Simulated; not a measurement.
# SrHGeGa, Hartree-Fock: a self-consistent calculation at fixed positions

Program: an electronic-structure code (development build), plane waves with its own PAW datasets. The cell matches entry 4124013 of the Crystallography Open Database, at 0.976 times its volume per atom.

## Input

Lengths are in Å, energies in eV and positions fractional. Keys for the starting density, mixing and convergence are left out.

```yaml
crystal:
  lattice:
    - [4.187791, 0.0, 0.0]
    - [-2.093896, 3.626738, 0.0]
    - [0.0, 0.0, 4.928721]
  atoms:
    - { symbol: Sr, position: [0.0, 0.0, 0.0] }
    - { symbol: H, position: [0.6667, 0.3333, 0.9056] }
    - { symbol: Ge, position: [0.3333, 0.6667, 0.4402] }
    - { symbol: Ga, position: [0.6667, 0.3333, 0.5585] }
kpoints:
  mp_grid: { grid: [3, 3, 2], shift: [0, 0, 0] }
magnetization:
  spin_polarized: false
scf:
  occupations: { method: fermi_dirac }
hamiltonian:
  pseudopotentials: { kind: paw }
  xc: hf
basis:
  ecutwfc: 420
```

## Result

The hybrid ran on the mesh above. Its free energy and density were then corrected to a 5×5×4 mesh, by adding the change that a PBE run showed between the two meshes.

- Free energy: -11520.9770 eV per cell, -2880.2443 eV per atom (its zero depends on the PAW datasets)
- Valence electrons: 38
- k-points at the start of the run: 8
- Spin: not polarised

Electrons near each atom are the smooth valence density's integral over a sphere (radii in Å: Sr 1.40, H 0.66, Ge 1.40, Ga 1.40). The spheres may overlap, only waves up to 11 Å⁻¹ are summed, and the values aren't ionic charges.

| Atom | Electrons |
|---|---|
| Sr 1 | 7.99 |
| H 2 | 0.75 |
| Ge 3 | 13.20 |
| Ga 4 | 12.27 |

Long-wave Fourier components of the smooth valence density, as its integral over the cell times exp(-iG·r), in electrons:

| h k l | d, Å | Re | Im |
|---|---|---|---|
| 0 0 1 | 4.929 | -13.8 | 0.04 |
| 1 0 0 | 3.627 | -5.29 | -0.05 |
| 0 1 0 | 3.627 | -5.29 | 0.05 |
| 1 -1 0 | 3.627 | -5.30 | 0.05 |
| 0 1 1 | 2.921 | 19.0 | -1.04 |
| 0 1 -1 | 2.921 | 6.52 | -0.95 |
| 1 0 1 | 2.921 | 6.52 | 0.95 |
| 1 0 -1 | 2.921 | 19.0 | 1.04 |
| 1 -1 1 | 2.921 | 19.0 | -1.04 |
| 1 -1 -1 | 2.921 | 6.53 | -0.95 |
| 0 0 2 | 2.464 | 16.0 | 0.94 |
| 1 1 0 | 2.094 | 17.8 | 0.00 |
| 1 -2 0 | 2.094 | 17.8 | 0.00 |
| 2 -1 0 | 2.094 | 17.8 | 0.00 |

This state isn't known to be the ground state.
